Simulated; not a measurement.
# CuTe, PBE: a self-consistent calculation at fixed positions

Program: an electronic-structure code (development build), plane waves with its own PAW datasets. The cell is a known structure type with other elements put in, then strained and with its atoms displaced. It was generated, and needn't be a real material.

## Input

Lengths are in Å, energies in eV and positions fractional. Keys for the starting density, mixing and convergence are left out.

```yaml
crystal:
  lattice:
    - [0.011844, 2.868118, 2.847465]
    - [2.906842, -0.01708, 2.876388]
    - [2.867208, 2.857406, 0.022555]
  atoms:
    - { symbol: Cu, position: [0.98357, 0.017583, 0.995436] }
    - { symbol: Te, position: [0.255336, 0.240842, 0.258628] }
kpoints:
  mp_grid: { grid: [6, 5, 6], shift: [0.5, 0.0, 0.0] }
magnetization:
  spin_polarized: false
scf:
  occupations: { method: fermi_dirac }
  lower_state_search: "off"
hamiltonian:
  pseudopotentials: { kind: paw }
  xc: pbe
basis:
  ecutwfc: 420
```

## Result

- Free energy: -13605.0780 eV per cell, -6802.5390 eV per atom (its zero depends on the PAW datasets)
- Energy extrapolated to zero smearing: -13605.0583 eV per cell
- Valence electrons: 35
- k-points at the start of the run: 90
- Spin: not polarised

Electrons near each atom are the smooth valence density's integral over a sphere (radii in Å: Cu 1.40, Te 1.40). The spheres may overlap, only waves up to 11 Å⁻¹ are summed, and the values aren't ionic charges.

| Atom | Electrons |
|---|---|
| Cu 1 | 18.78 |
| Te 2 | 14.24 |

Long-wave Fourier components of the smooth valence density, as its integral over the cell times exp(-iG·r), in electrons:

| h k l | d, Å | Re | Im |
|---|---|---|---|
| 0 1 0 | 3.344 | 15.7 | -11.9 |
| 1 1 1 | 3.318 | 15.5 | 10.5 |
| 1 0 0 | 3.299 | 14.7 | -8.53 |
| 0 0 1 | 3.283 | 14.6 | -9.61 |
| 0 1 1 | 2.881 | 5.17 | -1.20 |
| 1 0 1 | 2.871 | 5.13 | 2.68 |
| 1 1 0 | 2.850 | 5.24 | -0.32 |
| 1 2 1 | 2.045 | 17.7 | -0.86 |
| 1 -1 0 | 2.043 | 17.4 | 1.90 |
| 0 1 -1 | 2.025 | 17.4 | -0.92 |
| 1 1 2 | 2.024 | 17.5 | 0.07 |
| 2 1 1 | 2.021 | 17.4 | 1.04 |
| 1 0 -1 | 2.008 | 17.3 | 0.97 |
| 0 2 1 | 1.748 | 9.58 | 2.97 |

This state isn't known to be the ground state.
